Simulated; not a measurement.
# O4Sr2, revPBE: a self-consistent calculation at fixed positions

Program: an electronic-structure code (development build), plane waves with its own PAW datasets. The system is an isolated atom, molecule or cluster in a periodic box.

## Input

Lengths are in Å, energies in eV and positions fractional. Keys for the starting density, mixing and convergence are left out.

```yaml
crystal:
  lattice:
    - [11.10807, 0.0, 0.0]
    - [0.0, 11.855348, 0.0]
    - [0.0, 0.0, 10.787141]
  atoms:
    - { symbol: O, position: [0.443241141, 0.486782619, 0.502860745] }
    - { symbol: Sr, position: [0.659017022, 0.462595153, 0.538846772] }
    - { symbol: O, position: [0.554728449, 0.319489811, 0.648872409] }
    - { symbol: Sr, position: [0.415869725, 0.680510189, 0.570900965] }
    - { symbol: O, position: [0.340982978, 0.653419856, 0.351127591] }
    - { symbol: O, position: [0.618959571, 0.651484014, 0.595815354] }
kpoints:
  mp_grid: { grid: [1, 1, 1], shift: [0.0, 0.0, 0.0] }
magnetization:
  spin_polarized: false
scf:
  occupations: { method: fermi_dirac }
  lower_state_search: "off"
hamiltonian:
  pseudopotentials: { kind: paw }
  xc: revpbe
basis:
  ecutwfc: 420
```

## Result

- Free energy: -9364.7122 eV per cell, -1560.7854 eV per atom (its zero depends on the PAW datasets)
- Energy extrapolated to zero smearing: -9364.4443 eV per cell
- Valence electrons: 44
- k-points at the start of the run: 1
- Spin: not polarised

Electrons near each atom are the smooth valence density's integral over a sphere (radii in Å: O 0.95, Sr 1.40). The spheres may overlap, only waves up to 11 Å⁻¹ are summed, and the values aren't ionic charges.

| Atom | Electrons |
|---|---|
| O 1 | 5.33 |
| Sr 2 | 8.10 |
| O 3 | 5.28 |
| Sr 4 | 8.09 |
| O 5 | 5.24 |
| O 6 | 5.46 |

Long-wave Fourier components of the smooth valence density, as its integral over the cell times exp(-iG·r), in electrons:

| h k l | d, Å | Re | Im |
|---|---|---|---|
| 0 1 0 | 11.855 | -28.2 | 9.97 |
| 1 0 0 | 11.108 | -32.0 | 1.92 |
| 0 0 1 | 10.787 | -34.9 | 9.46 |
| 1 1 0 | 8.106 | 27.6 | -9.21 |
| 1 -1 0 | 8.106 | 12.4 | 2.93 |
| 0 1 1 | 7.979 | 26.4 | -13.1 |
| 0 1 -1 | 7.979 | 20.5 | -3.36 |
| 1 0 1 | 7.739 | 17.2 | -11.2 |
| 1 0 -1 | 7.739 | 33.5 | 6.27 |
| 1 1 1 | 6.480 | -18.5 | 11.2 |
| 1 1 -1 | 6.480 | -25.2 | 6.60 |
| 1 -1 1 | 6.480 | -4.63 | 3.89 |
| 1 -1 -1 | 6.480 | -18.5 | -8.42 |
| 0 2 0 | 5.928 | -0.16 | -8.14 |

This state isn't known to be the ground state.
